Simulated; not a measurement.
# K2NiC2, a composed functional: a self-consistent calculation at fixed positions

Program: an electronic-structure code (development build), plane waves with its own PAW datasets. The cell is a known structure type with other elements put in, at an estimated volume. It was generated, and needn't be a real material.

## Input

Lengths are in Å, energies in eV and positions fractional. Keys for the starting density, mixing and convergence are left out.

```yaml
crystal:
  lattice:
    - [0.0, 3.909199, 0.0]
    - [3.909199, 0.0, 0.0]
    - [1.9546, 1.9546, -6.348394]
  atoms:
    - { symbol: K, position: [0.6574, 0.6574, 0.6852] }
    - { symbol: K, position: [0.3426, 0.3426, 0.3148] }
    - { symbol: Ni, position: [0.0, 0.0, 0.0] }
    - { symbol: C, position: [0.8686, 0.8686, 0.2628] }
    - { symbol: C, position: [0.1314, 0.1314, 0.7372] }
kpoints:
  mp_grid: { grid: [3, 3, 2], shift: [0, 0, 0] }
magnetization:
  spin_polarized: false
scf:
  occupations: { method: fermi_dirac }
hamiltonian:
  pseudopotentials: { kind: paw }
  xc:
    exchange: pbe
    correlation: pbe
    exx: { coeff: 0.364, omega: 0.285 }
basis:
  ecutwfc: 420
```

## Result

The hybrid ran on the mesh above. Its free energy and density were then corrected to a 5×5×3 mesh, by adding the change that a PBE run showed between the two meshes.

- Free energy: -9407.3087 eV per cell, -1881.4617 eV per atom (its zero depends on the PAW datasets)
- Valence electrons: 44
- k-points at the start of the run: 8
- Spin: not polarised

Electrons near each atom are the smooth valence density's integral over a sphere (radii in Å: K 1.40, Ni 1.38, C 1.06). The spheres may overlap, only waves up to 11 Å⁻¹ are summed, and the values aren't ionic charges.

| Atom | Electrons |
|---|---|
| K 1 | 7.94 |
| K 2 | 7.94 |
| Ni 3 | 18.73 |
| C 4 | 3.64 |
| C 5 | 3.64 |

Long-wave Fourier components of the smooth valence density, as its integral over the cell times exp(-iG·r), in electrons:

| h k l | d, Å | Re | Im |
|---|---|---|---|
| 0 0 1 | 6.348 | 10.2 | 0.00 |
| 0 1 0 | 3.736 | 12.1 | 0.00 |
| 0 1 1 | 3.736 | 12.1 | 0.00 |
| 1 0 0 | 3.736 | 12.1 | 0.00 |
| 1 0 1 | 3.736 | 12.1 | 0.00 |
| 0 0 2 | 3.174 | 2.03 | 0.00 |
| 0 1 2 | 2.872 | 19.4 | 0.00 |
| 0 1 -1 | 2.872 | 19.4 | 0.00 |
| 1 0 2 | 2.872 | 19.4 | 0.00 |
| 1 0 -1 | 2.872 | 19.4 | 0.00 |
| 1 -1 0 | 2.764 | 26.6 | 0.00 |
| 1 1 1 | 2.764 | 26.7 | 0.00 |
| 1 1 2 | 2.534 | 8.54 | 0.00 |
| 1 -1 1 | 2.534 | 8.54 | 0.00 |

This state isn't known to be the ground state.
